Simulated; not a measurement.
# Sr4Pd4In2, revPBE: a self-consistent calculation at fixed positions

Program: an electronic-structure code (development build), plane waves with its own PAW datasets. The cell is a slab in vacuum. It was generated, and needn't be a real material.

## Input

Lengths are in Å, energies in eV and positions fractional. Keys for the starting density, mixing and convergence are left out.

```yaml
crystal:
  lattice:
    - [5.821767, 0.0, 0.0]
    - [-2.812649, -5.163625, 0.0]
    - [0.0, 0.0, 20.076726]
  atoms:
    - { symbol: Sr, position: [0.042746, 0.673571, 0.380255] }
    - { symbol: Sr, position: [0.251891, 0.75107, 0.054555] }
    - { symbol: Sr, position: [0.499774, 0.578701, 0.247024] }
    - { symbol: Sr, position: [0.863388, 0.316482, 0.181144] }
    - { symbol: Pd, position: [0.404425, 0.342307, 0.113654] }
    - { symbol: Pd, position: [0.061649, 0.210692, 0.319166] }
    - { symbol: Pd, position: [0.818046, 0.743134, 0.106188] }
    - { symbol: Pd, position: [0.528506, 0.107865, 0.312965] }
    - { symbol: In, position: [0.998597, 0.161479, 0.019024] }
    - { symbol: In, position: [0.178943, 0.934583, 0.227655] }
kpoints:
  mp_grid: { grid: [4, 4, 1], shift: [0.5, 0.0, 0.0] }
magnetization:
  spin_polarized: false
scf:
  occupations: { method: gaussian, width: 0.2485 }
  lower_state_search: "off"
hamiltonian:
  pseudopotentials: { kind: paw }
  xc: revpbe
basis:
  ecutwfc: 420
```

## Result

- Free energy: -53319.4838 eV per cell, -5331.9484 eV per atom (its zero depends on the PAW datasets)
- Energy extrapolated to zero smearing: -53319.3817 eV per cell
- Valence electrons: 138
- k-points at the start of the run: 8
- Spin: not polarised

Electrons near each atom are the smooth valence density's integral over a sphere (radii in Å: Sr 1.40, Pd 1.40, In 1.40). The spheres may overlap, only waves up to 11 Å⁻¹ are summed, and the values aren't ionic charges.

| Atom | Electrons |
|---|---|
| Sr 1 | 8.00 |
| Sr 2 | 8.10 |
| Sr 3 | 8.14 |
| Sr 4 | 8.11 |
| Pd 5 | 17.33 |
| Pd 6 | 17.23 |
| Pd 7 | 17.36 |
| Pd 8 | 17.28 |
| In 9 | 11.43 |
| In 10 | 11.61 |

Long-wave Fourier components of the smooth valence density, as its integral over the cell times exp(-iG·r), in electrons:

| h k l | d, Å | Re | Im |
|---|---|---|---|
| 0 0 1 | 20.077 | 34.0 | -98.2 |
| 0 0 2 | 10.038 | -24.2 | -18.7 |
| 0 0 3 | 6.692 | 22.6 | -14.7 |
| 0 1 0 | 5.164 | 9.24 | -16.8 |
| 1 0 0 | 5.112 | 12.1 | -10.7 |
| 1 -1 0 | 5.030 | 16.9 | -8.95 |
| 0 0 4 | 5.019 | -12.8 | -39.7 |
| 0 1 1 | 5.001 | -19.4 | -3.83 |
| 0 1 -1 | 5.001 | 8.74 | 11.1 |
| 1 0 1 | 4.954 | -4.79 | -0.42 |
| 1 0 -1 | 4.954 | 11.0 | 3.64 |
| 1 -1 1 | 4.879 | 11.1 | -9.18 |
| 1 -1 -1 | 4.879 | 33.3 | 8.57 |
| 0 1 2 | 4.592 | 4.86 | 26.8 |

This state isn't known to be the ground state.
